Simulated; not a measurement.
# CoO3La, PBE +U: a self-consistent calculation at fixed positions

Program: an electronic-structure code (development build), plane waves with its own PAW datasets. The cell is a known structure type with other elements put in, at an estimated volume. It was generated, and needn't be a real material.

## Input

Lengths are in Å, energies in eV and positions fractional. Keys for the starting density, mixing and convergence are left out.

```yaml
crystal:
  lattice:
    - [3.83668586, 0.0, 0.0]
    - [0.0, 3.83668586, 0.0]
    - [0.0, 0.0, 3.83668586]
  atoms:
    - { symbol: Co, position: [0.0, 0.0, 0.0], spin: 3.0 }
    - { symbol: O, position: [0.5, 0.0, 0.0] }
    - { symbol: O, position: [0.0, 0.5, 0.0] }
    - { symbol: O, position: [0.0, 0.0, 0.5] }
    - { symbol: La, position: [0.5, 0.5, 0.5] }
kpoints:
  mp_grid: { grid: [5, 5, 5], shift: [0.0, 0.0, 0.0] }
magnetization:
  spin_polarized: true
scf:
  occupations: { method: fermi_dirac, width: 0.0166 }
hamiltonian:
  pseudopotentials: { kind: paw }
  xc: pbe
  hubbard:
    sites: [{ species: Co, l: d, u_eff: 6.71 }]
    projectors: all-electron-ortho-atomic
basis:
  ecutwfc: 420
```

## Result

- Free energy: -13079.0156 eV per cell, -2615.8031 eV per atom (its zero depends on the PAW datasets)
- Energy extrapolated to zero smearing: -13079.0139 eV per cell
- Valence electrons: 46
- k-points at the start of the run: 63 (the crystal's symmetry wasn't imposed)
- Spin: collinear
- Total spin moment of the cell: about 2.0 μB

Electrons near each atom are the smooth valence density's integral over a sphere (radii in Å: Co 1.39, O 0.95, La 1.40). The spheres may overlap, only waves up to 11 Å⁻¹ are summed, and the values aren't ionic charges. The spin moments are the program's own, from other spheres that don't overlap.

| Atom | Electrons | Spin moment, μB |
|---|---|---|
| Co 1 | 17.76 | 2.13 |
| O 2 | 5.72 | -0.10 |
| O 3 | 5.72 | -0.10 |
| O 4 | 5.72 | -0.10 |
| La 5 | 8.07 | 0.01 |

Eigenvalues of the Hubbard occupation matrices (spin up; spin down):

- Co 1 3d: 0.86 0.86 1.00 1.00 1.00; 0.07 0.18 0.18 0.99 0.99

Long-wave Fourier components of the smooth valence density, as its integral over the cell times exp(-iG·r), in electrons:

| h k l | d, Å | Re | Im |
|---|---|---|---|
| 0 0 1 | 3.837 | 13.2 | 0.00 |
| 0 1 0 | 3.837 | 13.2 | 0.00 |
| 1 0 0 | 3.837 | 13.2 | 0.00 |
| 0 1 1 | 2.713 | 10.9 | 0.00 |
| 0 1 -1 | 2.713 | 10.8 | 0.00 |
| 1 0 1 | 2.713 | 10.8 | 0.00 |
| 1 0 -1 | 2.713 | 10.9 | 0.00 |
| 1 1 0 | 2.713 | 10.8 | 0.00 |
| 1 -1 0 | 2.713 | 10.9 | 0.00 |
| 1 1 1 | 2.215 | -2.07 | 0.00 |
| 1 1 -1 | 2.215 | -2.07 | 0.00 |
| 1 -1 1 | 2.215 | -2.07 | 0.00 |
| 1 -1 -1 | 2.215 | -2.01 | 0.00 |
| 0 0 2 | 1.918 | 18.9 | 0.00 |

This state isn't known to be the ground state.
